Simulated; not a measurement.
# Pt4P8, PBE: a self-consistent calculation at fixed positions

Program: an electronic-structure code (development build), plane waves with its own PAW datasets. The cell is strained, with displaced atoms. It was generated, and needn't be a real material.

## Input

Lengths are in Å, energies in eV and positions fractional. Keys for the starting density, mixing and convergence are left out.

```yaml
crystal:
  lattice:
    - [5.861879, 0.022663, -0.022754]
    - [0.022663, 5.87732, 0.074415]
    - [-0.022754, 0.074415, 5.669507]
  atoms:
    - { symbol: Pt, position: [0.005111, 0.999299, 0.996612] }
    - { symbol: Pt, position: [0.487108, 0.001421, 0.492669] }
    - { symbol: Pt, position: [0.496089, 0.49684, 0.997771] }
    - { symbol: Pt, position: [0.998031, 0.506988, 0.504771] }
    - { symbol: P, position: [0.387063, 0.393717, 0.398239] }
    - { symbol: P, position: [0.107817, 0.601813, 0.889091] }
    - { symbol: P, position: [0.893225, 0.094071, 0.604716] }
    - { symbol: P, position: [0.607234, 0.891859, 0.100151] }
    - { symbol: P, position: [0.603167, 0.605043, 0.606563] }
    - { symbol: P, position: [0.89243, 0.398089, 0.106312] }
    - { symbol: P, position: [0.106879, 0.904598, 0.393512] }
    - { symbol: P, position: [0.393059, 0.11592, 0.891224] }
kpoints:
  mp_grid: { grid: [3, 3, 3], shift: [0.0, 0.0, 0.0] }
magnetization:
  spin_polarized: false
scf:
  occupations: { method: fermi_dirac }
  lower_state_search: "off"
hamiltonian:
  pseudopotentials: { kind: paw }
  xc: pbe
basis:
  ecutwfc: 420
```

## Result

- Free energy: -56145.4804 eV per cell, -4678.7900 eV per atom (its zero depends on the PAW datasets)
- Energy extrapolated to zero smearing: -56145.4783 eV per cell
- Valence electrons: 112
- k-points at the start of the run: 14
- Spin: not polarised

Electrons near each atom are the smooth valence density's integral over a sphere (radii in Å: Pt 1.40, P 1.39). The spheres may overlap, only waves up to 11 Å⁻¹ are summed, and the values aren't ionic charges.

| Atom | Electrons |
|---|---|
| Pt 1 | 17.24 |
| Pt 2 | 17.24 |
| Pt 3 | 17.28 |
| Pt 4 | 17.22 |
| P 5 | 4.88 |
| P 6 | 4.94 |
| P 7 | 4.89 |
| P 8 | 4.80 |
| P 9 | 4.87 |
| P 10 | 4.83 |
| P 11 | 5.02 |
| P 12 | 4.88 |

Long-wave Fourier components of the smooth valence density, as its integral over the cell times exp(-iG·r), in electrons:

| h k l | d, Å | Re | Im |
|---|---|---|---|
| 0 1 0 | 5.876 | 0.02 | 0.17 |
| 1 0 0 | 5.862 | 0.09 | -2.13 |
| 0 0 1 | 5.668 | -0.10 | 0.59 |
| 1 1 0 | 4.166 | -0.12 | -0.12 |
| 1 -1 0 | 4.133 | 0.66 | -2.30 |
| 0 1 1 | 4.133 | -0.35 | -1.72 |
| 1 0 -1 | 4.091 | -0.15 | -0.57 |
| 1 0 1 | 4.058 | -0.12 | 1.31 |
| 0 1 -1 | 4.028 | -0.17 | 0.32 |
| 1 -1 -1 | 3.378 | 39.1 | 0.65 |
| 1 1 1 | 3.377 | 38.7 | 1.24 |
| 1 1 -1 | 3.337 | 39.2 | 0.05 |
| 1 -1 1 | 3.303 | 38.5 | 1.95 |
| 0 2 0 | 2.938 | 46.0 | -0.62 |

This state isn't known to be the ground state.
